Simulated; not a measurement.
# TbSi2PdOs, PBE: a self-consistent calculation at fixed positions

Program: an electronic-structure code (development build), plane waves with its own PAW datasets. The cell is a crystal's, with a point defect. It was generated, and needn't be a real material.

## Input

Lengths are in Å, energies in eV and positions fractional. Keys for the starting density, mixing and convergence are left out.

```yaml
crystal:
  lattice:
    - [0.081146, 4.250861, -0.018237]
    - [4.168541, 0.081146, -0.113696]
    - [2.260624, 2.187782, -4.838156]
  atoms:
    - { symbol: Tb, position: [0.968262, 0.972751, 0.000761] }
    - { symbol: Si, position: [0.396739, 0.381343, 0.208708] }
    - { symbol: Si, position: [0.592765, 0.623746, 0.768718] }
    - { symbol: Pd, position: [0.749222, 0.286814, 0.477514] }
    - { symbol: Os, position: [0.230518, 0.708145, 0.517025] }
kpoints:
  mp_grid: { grid: [5, 5, 4], shift: [0.0, 0.5, 0.0] }
magnetization:
  spin_polarized: false
scf:
  occupations: { method: fermi_dirac }
  lower_state_search: "off"
hamiltonian:
  pseudopotentials: { kind: paw }
  xc: pbe
basis:
  ecutwfc: 420
```

## Result

- Free energy: -29570.5234 eV per cell, -5914.1047 eV per atom (its zero depends on the PAW datasets)
- Energy extrapolated to zero smearing: -29570.1029 eV per cell
- Valence electrons: 61
- k-points at the start of the run: 51
- Spin: not polarised

Electrons near each atom are the smooth valence density's integral over a sphere (radii in Å: Tb 1.40, Si 1.40, Pd 1.40, Os 1.40). The spheres may overlap, only waves up to 11 Å⁻¹ are summed, and the values aren't ionic charges.

| Atom | Electrons |
|---|---|
| Tb 1 | 16.93 |
| Si 2 | 3.88 |
| Si 3 | 3.99 |
| Pd 4 | 17.54 |
| Os 5 | 14.92 |

Long-wave Fourier components of the smooth valence density, as its integral over the cell times exp(-iG·r), in electrons:

| h k l | d, Å | Re | Im |
|---|---|---|---|
| 0 0 1 | 4.767 | -11.3 | -0.75 |
| 0 1 1 | 3.894 | 13.5 | 4.61 |
| 1 0 1 | 3.891 | 12.6 | 0.14 |
| 1 0 0 | 3.870 | 11.7 | 5.12 |
| 0 1 0 | 3.739 | 4.72 | -0.09 |
| 1 1 1 | 3.031 | -7.34 | 2.88 |
| 1 -1 0 | 2.918 | -6.45 | -1.00 |
| 1 1 2 | 2.612 | 27.8 | 5.61 |
| 0 1 2 | 2.596 | 10.8 | -0.87 |
| 1 0 2 | 2.554 | 6.98 | 4.21 |
| 1 0 -1 | 2.536 | 7.21 | -0.66 |
| 1 -1 -1 | 2.527 | 27.7 | 1.00 |
| 1 1 0 | 2.507 | 25.9 | 4.12 |
| 0 1 -1 | 2.461 | 16.2 | 4.06 |

This state isn't known to be the ground state.
